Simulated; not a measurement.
# Ce4Rh4Ge4, r2SCAN: a self-consistent calculation at fixed positions

Program: an electronic-structure code (development build), plane waves with its own PAW datasets. The cell is a known structure type with other elements put in, then strained and with its atoms displaced. It was generated, and needn't be a real material.

## Input

Lengths are in Å, energies in eV and positions fractional. Keys for the starting density, mixing and convergence are left out.

```yaml
crystal:
  lattice:
    - [7.013392, -0.139303, -0.032524]
    - [-0.086748, 4.190456, 0.031719]
    - [-0.034462, 0.053971, 7.552916]
  atoms:
    - { symbol: Ce, position: [0.004399, 0.285194, 0.702788] }
    - { symbol: Ce, position: [0.452567, 0.730004, 0.177953] }
    - { symbol: Ce, position: [0.539595, 0.264001, 0.790852] }
    - { symbol: Ce, position: [0.995124, 0.779882, 0.311309] }
    - { symbol: Rh, position: [0.299445, 0.225307, 0.39313] }
    - { symbol: Rh, position: [0.177383, 0.8238, 0.937125] }
    - { symbol: Rh, position: [0.807065, 0.227495, 0.076533] }
    - { symbol: Rh, position: [0.706884, 0.792276, 0.589409] }
    - { symbol: Ge, position: [0.203024, 0.287066, 0.109922] }
    - { symbol: Ge, position: [0.354605, 0.722893, 0.582626] }
    - { symbol: Ge, position: [0.731458, 0.321839, 0.416109] }
    - { symbol: Ge, position: [0.793435, 0.722782, 0.905201] }
kpoints:
  mp_grid: { grid: [3, 4, 3], shift: [0.5, 0.5, 0.0] }
magnetization:
  spin_polarized: false
scf:
  occupations: { method: gaussian, width: 0.0787 }
  lower_state_search: standard
hamiltonian:
  pseudopotentials: { kind: paw }
  xc: r2scan
basis:
  ecutwfc: 500
```

## Result

- Free energy: -69239.4343 eV per cell, -5769.9529 eV per atom (its zero depends on the PAW datasets)
- Energy extrapolated to zero smearing: -69239.4136 eV per cell
- Valence electrons: 172
- k-points at the start of the run: 18
- Spin: not polarised

Electrons near each atom are the smooth valence density's integral over a sphere (radii in Å: Ce 1.40, Rh 1.40, Ge 1.40). The spheres may overlap, only waves up to 11 Å⁻¹ are summed, and the values aren't ionic charges.

| Atom | Electrons |
|---|---|
| Ce 1 | 9.44 |
| Ce 2 | 9.59 |
| Ce 3 | 9.55 |
| Ce 4 | 9.52 |
| Rh 5 | 16.64 |
| Rh 6 | 16.49 |
| Rh 7 | 16.46 |
| Rh 8 | 16.67 |
| Ge 9 | 13.72 |
| Ge 10 | 13.26 |
| Ge 11 | 13.35 |
| Ge 12 | 13.47 |

Long-wave Fourier components of the smooth valence density, as its integral over the cell times exp(-iG·r), in electrons:

| h k l | d, Å | Re | Im |
|---|---|---|---|
| 0 0 1 | 7.552 | 1.32 | -2.75 |
| 1 0 0 | 7.009 | 1.96 | 3.06 |
| 1 0 -1 | 5.160 | 30.6 | 0.10 |
| 1 0 1 | 5.115 | 7.31 | -5.96 |
| 0 1 0 | 4.188 | 0.17 | -0.45 |
| 0 0 2 | 3.776 | 22.2 | -1.98 |
| 0 1 1 | 3.685 | -20.1 | 1.00 |
| 1 -1 0 | 3.661 | 4.06 | -0.20 |
| 0 1 -1 | 3.640 | 28.4 | -2.43 |
| 1 1 0 | 3.533 | 1.99 | -8.67 |
| 2 0 0 | 3.504 | -46.2 | 7.18 |
| 1 0 -2 | 3.337 | 0.60 | -2.15 |
| 1 -1 -1 | 3.317 | -3.86 | -3.89 |
| 1 0 2 | 3.312 | 1.54 | 9.73 |

This state isn't known to be the ground state.
